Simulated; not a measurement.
# V2Sb4La2, a composed functional: a self-consistent calculation at fixed positions

Program: an electronic-structure code (development build), plane waves with its own PAW datasets. The cell is a known structure type with other elements put in, then strained and with its atoms displaced. It was generated, and needn't be a real material.

## Input

Lengths are in Å, energies in eV and positions fractional. Keys for the starting density, mixing and convergence are left out.

```yaml
crystal:
  lattice:
    - [4.392266, -0.028718, 0.056381]
    - [-0.028718, 4.633892, 0.079831]
    - [0.132589, 0.187735, 10.098078]
  atoms:
    - { symbol: V, position: [0.753206, 0.296554, 0.003604] }
    - { symbol: V, position: [0.261796, 0.786716, 0.002496] }
    - { symbol: Sb, position: [0.25128, 0.259848, 0.159041] }
    - { symbol: Sb, position: [0.758871, 0.739744, 0.841685] }
    - { symbol: La, position: [0.267246, 0.239017, 0.746342] }
    - { symbol: La, position: [0.75384, 0.767077, 0.2445] }
    - { symbol: Sb, position: [0.755355, 0.271034, 0.475281] }
    - { symbol: Sb, position: [0.266297, 0.735948, 0.498458] }
kpoints:
  mp_grid: { grid: [3, 3, 1], shift: [0, 0, 0] }
magnetization:
  spin_polarized: false
scf:
  occupations: { method: fermi_dirac, width: 0.0112 }
hamiltonian:
  pseudopotentials: { kind: paw }
  xc:
    exchange: pbe
    correlation: pbe
    exx: { coeff: 0.389, omega: 0.175 }
basis:
  ecutwfc: 420
```

## Result

The hybrid ran on the mesh above. Its free energy and density were then corrected to a 4×4×2 mesh, by adding the change that a PBE run showed between the two meshes.

- Free energy: -44303.7683 eV per cell, -5537.9710 eV per atom (its zero depends on the PAW datasets)
- Valence electrons: 108
- k-points at the start of the run: 5
- Spin: not polarised

Electrons near each atom are the smooth valence density's integral over a sphere (radii in Å: V 1.40, Sb 1.40, La 1.40). The spheres may overlap, only waves up to 11 Å⁻¹ are summed, and the values aren't ionic charges.

| Atom | Electrons |
|---|---|
| V 1 | 12.05 |
| V 2 | 11.99 |
| Sb 3 | 13.35 |
| Sb 4 | 13.34 |
| La 5 | 8.11 |
| La 6 | 8.18 |
| Sb 7 | 13.06 |
| Sb 8 | 13.06 |

Long-wave Fourier components of the smooth valence density, as its integral over the cell times exp(-iG·r), in electrons:

| h k l | d, Å | Re | Im |
|---|---|---|---|
| 0 0 1 | 10.091 | 12.1 | -2.85 |
| 0 0 2 | 5.045 | 20.8 | 2.31 |
| 0 1 0 | 4.631 | -3.47 | 0.21 |
| 1 0 0 | 4.391 | -1.40 | 0.15 |
| 0 1 1 | 4.268 | -7.01 | 0.40 |
| 0 1 -1 | 4.153 | 9.20 | 0.29 |
| 1 0 1 | 4.066 | -4.45 | 0.24 |
| 1 0 -1 | 3.988 | 5.46 | 0.69 |
| 0 1 2 | 3.475 | -18.3 | 0.30 |
| 0 0 3 | 3.364 | -19.7 | -5.46 |
| 1 0 2 | 3.356 | -21.2 | 0.33 |
| 0 1 -2 | 3.352 | 12.0 | 1.16 |
| 1 0 -2 | 3.270 | 18.8 | -0.99 |
| 1 -1 0 | 3.208 | -8.13 | -3.87 |

This state isn't known to be the ground state.
